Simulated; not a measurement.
# Sn4Cu4Gd3, a composed functional: a self-consistent calculation at fixed positions

Program: an electronic-structure code (development build), plane waves with its own PAW datasets. The cell is strained, with displaced atoms. It was generated, and needn't be a real material.

## Input

Lengths are in Å, energies in eV and positions fractional. Keys for the starting density, mixing and convergence are left out.

```yaml
crystal:
  lattice:
    - [-0.000969, 0.003531, 4.492187]
    - [-0.000582, -6.967509, -0.005482]
    - [7.404814, 3.482606, -2.244948]
  atoms:
    - { symbol: Sn, position: [0.454083, 0.823652, 0.987749] }
    - { symbol: Sn, position: [0.48332, 0.214364, 0.038446] }
    - { symbol: Cu, position: [0.335232, 0.156822, 0.669665] }
    - { symbol: Cu, position: [0.738386, 0.856254, 0.379225] }
    - { symbol: Cu, position: [0.307563, 0.475667, 0.651018] }
    - { symbol: Cu, position: [0.758999, 0.49952, 0.322416] }
    - { symbol: Gd, position: [0.993765, 0.479473, 0.992553] }
    - { symbol: Gd, position: [0.117562, 0.16683, 0.251534] }
    - { symbol: Gd, position: [0.878093, 0.859595, 0.707497] }
    - { symbol: Sn, position: [0.217571, 0.692662, 0.394629] }
    - { symbol: Sn, position: [0.753678, 0.305839, 0.573721] }
kpoints:
  mp_grid: { grid: [4, 3, 3], shift: [0.5, 0.5, 0.5] }
magnetization:
  spin_polarized: false
scf:
  occupations: { method: cold, width: 0.0172 }
hamiltonian:
  pseudopotentials: { kind: paw }
  xc: { exchange: r2scan, correlation: pbe }
basis:
  ecutwfc: 500
```

## Result

- Free energy: -78689.5204 eV per cell, -7153.5928 eV per atom (its zero depends on the PAW datasets)
- Energy extrapolated to zero smearing: -78689.5206 eV per cell
- Valence electrons: 186
- k-points at the start of the run: 18
- Spin: not polarised

Electrons near each atom are the smooth valence density's integral over a sphere (radii in Å: Sn 1.40, Cu 1.40, Gd 1.40). The spheres may overlap, only waves up to 11 Å⁻¹ are summed, and the values aren't ionic charges.

| Atom | Electrons |
|---|---|
| Sn 1 | 12.44 |
| Sn 2 | 12.68 |
| Cu 3 | 18.52 |
| Cu 4 | 18.66 |
| Cu 5 | 18.72 |
| Cu 6 | 19.01 |
| Gd 7 | 15.89 |
| Gd 8 | 15.91 |
| Gd 9 | 15.86 |
| Sn 10 | 12.59 |
| Sn 11 | 12.47 |

Long-wave Fourier components of the smooth valence density, as the integral over the cell of the density times exp(-iG·r), in electrons:

| h k l | d, Å | Re | Im |
|---|---|---|---|
| 0 0 1 | 7.404 | -25.0 | -2.15 |
| 0 1 -1 | 6.305 | -5.79 | -10.1 |
| 0 1 0 | 6.304 | -12.6 | -8.12 |
| 1 0 -1 | 4.299 | -25.6 | 1.10 |
| 1 0 0 | 4.298 | 0.25 | 0.19 |
| 0 1 -2 | 4.028 | 32.0 | 7.99 |
| 0 1 1 | 4.027 | 11.3 | -1.18 |
| 1 -1 0 | 3.778 | 10.8 | -6.35 |
| 1 1 -1 | 3.773 | 20.9 | -14.4 |
| 0 0 2 | 3.702 | -6.87 | -6.41 |
| 0 2 -1 | 3.484 | 10.6 | -6.07 |
| 1 -1 -1 | 3.366 | -21.4 | -7.18 |
| 1 -1 1 | 3.365 | -23.6 | 4.81 |
| 1 1 -2 | 3.362 | -19.6 | 5.14 |

This state isn't known to be the ground state. Spin polarisation was switched off, and a magnetic state may lie much lower.
